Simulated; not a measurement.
# Br6La6Si2C2, PBE: a self-consistent calculation at fixed positions

Program: an electronic-structure code (development build), plane waves with its own PAW datasets. The cell is a known structure type with other elements put in, then strained and with its atoms displaced. It was generated, and needn't be a real material.

## Input

Lengths are in Å, energies in eV and positions fractional. Keys for the starting density, mixing and convergence are left out.

```yaml
crystal:
  lattice:
    - [8.637359, -0.051235, 0.042594]
    - [-0.024246, 3.862825, 0.03999]
    - [-2.181102, 0.127887, 11.203622]
  atoms:
    - { symbol: Br, position: [0.65195, 0.739451, 0.595923] }
    - { symbol: Br, position: [0.356197, 0.248838, 0.403641] }
    - { symbol: La, position: [0.290962, 0.743463, 0.597401] }
    - { symbol: La, position: [0.72967, 0.250339, 0.400989] }
    - { symbol: Br, position: [0.088429, 0.254771, 0.135263] }
    - { symbol: Br, position: [0.911033, 0.724106, 0.87164] }
    - { symbol: La, position: [0.609177, 0.244793, 0.810615] }
    - { symbol: La, position: [0.380983, 0.757176, 0.190125] }
    - { symbol: Br, position: [0.02327, 0.25625, 0.637253] }
    - { symbol: Br, position: [0.967242, 0.727464, 0.366719] }
    - { symbol: La, position: [0.20762, 0.248837, 0.876039] }
    - { symbol: La, position: [0.80421, 0.743759, 0.120874] }
    - { symbol: Si, position: [0.525247, 0.264081, 0.037848] }
    - { symbol: Si, position: [0.466089, 0.77128, 0.962841] }
    - { symbol: C, position: [0.383793, 0.763046, 0.815924] }
    - { symbol: C, position: [0.604257, 0.259178, 0.189021] }
kpoints:
  mp_grid: { grid: [2, 5, 2], shift: [0.0, 0.5, 0.0] }
magnetization:
  spin_polarized: false
scf:
  occupations: { method: fermi_dirac }
  lower_state_search: "off"
hamiltonian:
  pseudopotentials: { kind: paw }
  xc: pbe
basis:
  ecutwfc: 420
```

## Result

- Free energy: -55991.4341 eV per cell, -3499.4646 eV per atom (its zero depends on the PAW datasets)
- Energy extrapolated to zero smearing: -55991.3604 eV per cell
- Valence electrons: 124
- k-points at the start of the run: 12
- Spin: not polarised

Electrons near each atom are the smooth valence density's integral over a sphere (radii in Å: Br 1.40, La 1.40, Si 1.40, C 1.06). The spheres may overlap, only waves up to 11 Å⁻¹ are summed, and the values aren't ionic charges.

| Atom | Electrons |
|---|---|
| Br 1 | 6.18 |
| Br 2 | 6.19 |
| La 3 | 8.28 |
| La 4 | 8.31 |
| Br 5 | 6.18 |
| Br 6 | 6.16 |
| La 7 | 8.34 |
| La 8 | 8.33 |
| Br 9 | 6.18 |
| Br 10 | 6.23 |
| La 11 | 8.33 |
| La 12 | 8.28 |
| Si 13 | 4.61 |
| Si 14 | 4.71 |
| C 15 | 3.94 |
| C 16 | 3.86 |

Long-wave Fourier components of the smooth valence density, as its integral over the cell times exp(-iG·r), in electrons:

| h k l | d, Å | Re | Im |
|---|---|---|---|
| 0 0 1 | 11.212 | 5.17 | -0.10 |
| 1 0 0 | 8.486 | -9.61 | -0.24 |
| 1 0 -1 | 7.468 | -9.38 | 0.10 |
| 1 0 1 | 6.231 | 5.18 | -1.80 |
| 0 0 2 | 5.606 | -4.27 | 0.34 |
| 1 0 -2 | 5.138 | 4.45 | 0.78 |
| 1 0 2 | 4.322 | 0.50 | 0.57 |
| 2 0 0 | 4.243 | -5.18 | 3.44 |
| 2 0 -1 | 4.238 | -2.51 | -0.73 |
| 0 1 0 | 3.862 | -1.60 | -0.20 |
| 2 0 1 | 3.744 | 12.6 | -0.44 |
| 0 0 3 | 3.737 | -14.7 | 0.35 |
| 2 0 -2 | 3.734 | -0.70 | 1.79 |
| 1 0 -3 | 3.683 | -5.54 | 2.11 |

This state isn't known to be the ground state.
